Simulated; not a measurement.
# Pb6Ti8, a composed functional: a self-consistent calculation at fixed positions

Program: an electronic-structure code (development build), plane waves with its own PAW datasets. The cell is a known structure type with other elements put in, then strained and with its atoms displaced. It was generated, and needn't be a real material.

## Input

Lengths are in Å, energies in eV and positions fractional. Keys for the starting density, mixing and convergence are left out.

```yaml
crystal:
  lattice:
    - [-3.944249, 4.162693, 3.947384]
    - [4.164642, -4.03082, 4.035904]
    - [4.069936, 4.156506, -3.815511]
  atoms:
    - { symbol: Pb, position: [0.264794, 0.596948, 0.380972] }
    - { symbol: Pb, position: [0.318813, 0.227513, 0.564489] }
    - { symbol: Pb, position: [0.754098, 0.854797, 0.093988] }
    - { symbol: Pb, position: [0.15061, 0.732336, 0.868693] }
    - { symbol: Pb, position: [0.560927, 0.339883, 0.21328] }
    - { symbol: Pb, position: [0.846138, 0.096859, 0.753709] }
    - { symbol: Ti, position: [0.129127, 0.144736, 0.159291] }
    - { symbol: Ti, position: [0.863282, 0.517699, 0.014566] }
    - { symbol: Ti, position: [0.509873, 0.030304, 0.357564] }
    - { symbol: Ti, position: [0.965775, 0.823485, 0.494298] }
    - { symbol: Ti, position: [0.361377, 0.479345, 0.994142] }
    - { symbol: Ti, position: [0.660208, 0.652, 0.663726] }
    - { symbol: Ti, position: [0.003688, 0.351971, 0.526422] }
    - { symbol: Ti, position: [0.515574, 0.01501, 0.902656] }
kpoints:
  mp_grid: { grid: [3, 3, 3], shift: [0.5, 0.5, 0.0] }
magnetization:
  spin_polarized: false
scf:
  occupations: { method: fermi_dirac, width: 0.0133 }
  lower_state_search: "off"
hamiltonian:
  pseudopotentials: { kind: paw }
  xc: { exchange: r2scan, correlation: pbe }
basis:
  ecutwfc: 500
```

## Result

- Free energy: -91542.8152 eV per cell, -6538.7725 eV per atom (its zero depends on the PAW datasets)
- Energy extrapolated to zero smearing: -91542.8124 eV per cell
- Valence electrons: 180
- k-points at the start of the run: 14
- Spin: not polarised

Electrons near each atom are the smooth valence density's integral over a sphere (radii in Å: Pb 1.40, Ti 1.40). The spheres may overlap, only waves up to 11 Å⁻¹ are summed, and the values aren't ionic charges.

| Atom | Electrons |
|---|---|
| Pb 1 | 12.38 |
| Pb 2 | 12.52 |
| Pb 3 | 12.58 |
| Pb 4 | 12.50 |
| Pb 5 | 12.62 |
| Pb 6 | 12.44 |
| Ti 7 | 11.18 |
| Ti 8 | 10.79 |
| Ti 9 | 10.86 |
| Ti 10 | 10.77 |
| Ti 11 | 10.96 |
| Ti 12 | 10.98 |
| Ti 13 | 10.96 |
| Ti 14 | 11.10 |

Long-wave Fourier components of the smooth valence density, as its integral over the cell times exp(-iG·r), in electrons:

| h k l | d, Å | Re | Im |
|---|---|---|---|
| 0 0 1 | 5.933 | 3.65 | -2.15 |
| 0 1 0 | 5.883 | -0.02 | -2.48 |
| 1 0 0 | 5.845 | -1.51 | -1.26 |
| 1 -1 0 | 5.763 | 7.61 | 3.17 |
| 0 1 -1 | 5.666 | 9.30 | 4.44 |
| 1 0 -1 | 5.576 | 0.72 | -0.20 |
| 1 -1 1 | 4.157 | -10.1 | -6.23 |
| 1 -1 -1 | 4.111 | 3.34 | 2.44 |
| 1 1 -1 | 3.986 | -0.28 | -0.47 |
| 1 0 1 | 3.467 | -13.3 | 17.8 |
| 0 1 1 | 3.462 | -9.53 | 9.29 |
| 1 1 0 | 3.406 | -12.6 | 18.9 |
| 1 -2 0 | 3.357 | -5.52 | 5.63 |
| 2 -1 0 | 3.336 | 4.96 | 9.76 |

This state isn't known to be the ground state.
